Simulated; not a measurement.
# Ni2Sn7Zn2, revPBE with spin-orbit coupling: a self-consistent calculation at fixed positions

Program: an electronic-structure code (development build), plane waves with its own PAW datasets. The cell is a crystal's, with a point defect. It was generated, and needn't be a real material.

## Input

Lengths are in Å, energies in eV and positions fractional. Keys for the starting density, mixing and convergence are left out.

```yaml
crystal:
  lattice:
    - [-0.135199, 6.881491, 0.124358]
    - [6.777237, -0.135199, 0.092885]
    - [3.244056, 3.270104, -5.242587]
  atoms:
    - { symbol: Ni, position: [0.259518, 0.303429, 0.490377] }
    - { symbol: Ni, position: [0.7404, 0.707793, 0.496659] }
    - { symbol: Sn, position: [0.689776, 0.466216, 0.319132] }
    - { symbol: Sn, position: [0.465329, 0.970404, 0.373489] }
    - { symbol: Sn, position: [0.00755, 0.15989, 0.30534] }
    - { symbol: Sn, position: [0.18154, 0.697468, 0.291649] }
    - { symbol: Sn, position: [0.818068, 0.294424, 0.7071] }
    - { symbol: Sn, position: [0.923478, 0.773969, 0.698826] }
    - { symbol: Sn, position: [0.229143, 0.454896, 0.721481] }
    - { symbol: Zn, position: [0.993553, 0.008106, 0.010026] }
    - { symbol: Zn, position: [0.523527, 0.497056, 0.960859] }
kpoints:
  mp_grid: { grid: [3, 3, 4], shift: [0.0, 0.0, 0.5] }
magnetization:
  noncollinear: true
  spin_orbit: true
scf:
  occupations: { method: fermi_dirac }
hamiltonian:
  pseudopotentials: { kind: paw_fr }
  xc: revpbe
basis:
  ecutwfc: 420
```

## Result

- Free energy: -60556.9929 eV per cell, -5505.1812 eV per atom (its zero depends on the PAW datasets)
- Energy extrapolated to zero smearing: -60556.9067 eV per cell
- Valence electrons: 158
- k-points at the start of the run: 18
- Spin: spinor wavefunctions, with every site's spin moment under 0.01 μB

Electrons near each atom are the smooth valence density's integral over a sphere (radii in Å: Ni 1.38, Sn 1.40, Zn 1.40). The spheres may overlap, only waves up to 11 Å⁻¹ are summed, and the values aren't ionic charges.

| Atom | Electrons |
|---|---|
| Ni 1 | 17.84 |
| Ni 2 | 17.80 |
| Sn 3 | 12.27 |
| Sn 4 | 12.14 |
| Sn 5 | 12.32 |
| Sn 6 | 12.38 |
| Sn 7 | 12.33 |
| Sn 8 | 12.50 |
| Sn 9 | 12.52 |
| Zn 10 | 11.18 |
| Zn 11 | 11.17 |

Long-wave Fourier components of the smooth valence density, as its integral over the cell times exp(-iG·r), in electrons:

| h k l | d, Å | Re | Im |
|---|---|---|---|
| 1 0 0 | 5.885 | 15.9 | 3.63 |
| 0 1 0 | 5.798 | -20.1 | -2.45 |
| 1 0 1 | 5.684 | -5.61 | 8.80 |
| 0 1 1 | 5.647 | 11.2 | -16.5 |
| 0 0 1 | 5.347 | -40.4 | -6.61 |
| 1 -1 0 | 4.924 | 35.0 | 0.66 |
| 1 1 1 | 4.729 | 24.9 | -5.26 |
| 1 -1 -1 | 3.633 | 1.24 | -7.00 |
| 1 1 0 | 3.627 | -0.84 | -2.10 |
| 1 -1 1 | 3.611 | -8.71 | 7.84 |
| 1 1 2 | 3.463 | -6.24 | -2.10 |
| 2 0 1 | 3.437 | 22.1 | -13.0 |
| 0 2 1 | 3.385 | 19.6 | -13.3 |
| 1 0 -1 | 3.215 | 7.58 | -6.66 |

This state isn't known to be the ground state.
